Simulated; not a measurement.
# In2Si2O6, PBE: a self-consistent calculation at fixed positions

Program: an electronic-structure code (development build), plane waves with its own PAW datasets. The cell is a known structure type with other elements put in, then strained and with its atoms displaced. It was generated, and needn't be a real material.

## Input

Lengths are in Å, energies in eV and positions fractional. Keys for the starting density, mixing and convergence are left out.

```yaml
crystal:
  lattice:
    - [5.206249, -0.000449, 0.002014]
    - [-2.603513, 4.503384, -0.003374]
    - [-2.601187, 1.498472, 5.340399]
  atoms:
    - { symbol: In, position: [0.020631, 0.00498, 0.996167] }
    - { symbol: In, position: [0.511809, 0.514713, 0.491919] }
    - { symbol: Si, position: [0.240098, 0.754216, 0.750051] }
    - { symbol: Si, position: [0.747323, 0.252799, 0.251431] }
    - { symbol: O, position: [0.93268, 0.753178, 0.748301] }
    - { symbol: O, position: [0.242454, 0.466067, 0.747601] }
    - { symbol: O, position: [0.565719, 0.049793, 0.756379] }
    - { symbol: O, position: [0.057618, 0.244495, 0.250726] }
    - { symbol: O, position: [0.742658, 0.545674, 0.264806] }
    - { symbol: O, position: [0.438275, 0.951313, 0.251558] }
kpoints:
  mp_grid: { grid: [4, 4, 4], shift: [0.0, 0.0, 0.5] }
magnetization:
  spin_polarized: false
scf:
  occupations: { method: fermi_dirac, width: 0.0118 }
  lower_state_search: "off"
hamiltonian:
  pseudopotentials: { kind: paw }
  xc: pbe
basis:
  ecutwfc: 420
```

## Result

- Free energy: -15872.7345 eV per cell, -1587.2734 eV per atom (its zero depends on the PAW datasets)
- Energy extrapolated to zero smearing: -15872.7336 eV per cell
- Valence electrons: 70
- k-points at the start of the run: 32
- Spin: not polarised

Electrons near each atom are the smooth valence density's integral over a sphere (radii in Å: In 1.40, Si 1.40, O 0.95). The spheres may overlap, only waves up to 11 Å⁻¹ are summed, and the values aren't ionic charges.

| Atom | Electrons |
|---|---|
| In 1 | 11.51 |
| In 2 | 11.53 |
| Si 3 | 6.84 |
| Si 4 | 6.45 |
| O 5 | 5.84 |
| O 6 | 5.88 |
| O 7 | 5.78 |
| O 8 | 5.77 |
| O 9 | 5.85 |
| O 10 | 5.84 |

Long-wave Fourier components of the smooth valence density, as its integral over the cell times exp(-iG·r), in electrons:

| h k l | d, Å | Re | Im |
|---|---|---|---|
| 0 0 1 | 5.342 | -0.53 | -0.23 |
| 1 0 0 | 4.339 | 0.03 | -0.12 |
| 1 -1 -1 | 4.338 | 0.99 | 0.20 |
| 0 1 0 | 4.337 | 0.15 | 0.91 |
| 1 -1 0 | 3.931 | 11.3 | -0.51 |
| 1 0 -1 | 3.928 | 12.2 | -3.34 |
| 0 1 1 | 3.924 | 10.9 | -0.79 |
| 0 1 -1 | 2.995 | 21.5 | -1.51 |
| 1 0 1 | 2.995 | 18.8 | -0.81 |
| 1 -1 -2 | 2.993 | 19.1 | -1.79 |
| 0 0 2 | 2.671 | -12.7 | 2.03 |
| 1 -1 1 | 2.614 | -1.46 | -1.09 |
| 1 0 -2 | 2.612 | 0.87 | 0.21 |
| 0 1 2 | 2.610 | -0.15 | -0.43 |

This state isn't known to be the ground state.
